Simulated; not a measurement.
# Bi, r2SCAN: a self-consistent calculation at fixed positions

Program: an electronic-structure code (development build), plane waves with its own PAW datasets. The cell is a known structure type with other elements put in, then strained and with its atoms displaced. It was generated, and needn't be a real material.

## Input

Lengths are in Å, energies in eV and positions fractional. Keys for the starting density, mixing and convergence are left out.

```yaml
crystal:
  lattice:
    - [-2.253283, 2.237482, 2.245276]
    - [2.269527, -2.249617, 2.273654]
    - [2.264664, 2.260997, -2.257411]
  atoms:
    - { symbol: Bi, position: [0.026408, 0.041965, 0.015507] }
kpoints:
  mp_grid: { grid: [6, 6, 6], shift: [0.5, 0.0, 0.0] }
magnetization:
  spin_polarized: false
scf:
  occupations: { method: fermi_dirac, width: 0.1158 }
  lower_state_search: "off"
hamiltonian:
  pseudopotentials: { kind: paw }
  xc: r2scan
basis:
  ecutwfc: 500
```

## Result

- Free energy: -12410.2529 eV per cell, -12410.2529 eV per atom (its zero depends on the PAW datasets)
- Energy extrapolated to zero smearing: -12410.2318 eV per cell
- Valence electrons: 15
- k-points at the start of the run: 108
- Spin: not polarised

Electrons near each atom are the smooth valence density's integral over a sphere (radii in Å: Bi 1.40). The spheres may overlap, only waves up to 11 Å⁻¹ are summed, and the values aren't ionic charges.

| Atom | Electrons |
|---|---|
| Bi 1 | 12.58 |

Long-wave Fourier components of the smooth valence density, as its integral over the cell times exp(-iG·r), in electrons:

| h k l | d, Å | Re | Im |
|---|---|---|---|
| 0 1 0 | 3.212 | 8.09 | -2.18 |
| 0 0 1 | 3.201 | 8.31 | -0.81 |
| 0 1 -1 | 3.197 | 8.22 | -1.38 |
| 1 0 -1 | 3.189 | 8.30 | -0.57 |
| 1 -1 0 | 3.185 | 8.27 | 0.81 |
| 1 0 0 | 3.179 | 8.17 | -1.37 |
| 1 -1 -1 | 2.267 | 5.33 | 1.05 |
| 1 1 -1 | 2.259 | 5.12 | -1.76 |
| 1 -1 1 | 2.249 | 5.38 | 0.00 |
| 0 1 1 | 1.853 | 3.57 | -1.35 |
| 0 2 -1 | 1.851 | 3.46 | -1.59 |
| 1 -2 0 | 1.851 | 3.56 | 1.34 |
| 1 0 -2 | 1.848 | 3.79 | 0.11 |
| 1 1 0 | 1.847 | 3.45 | -1.58 |

This state isn't known to be the ground state.
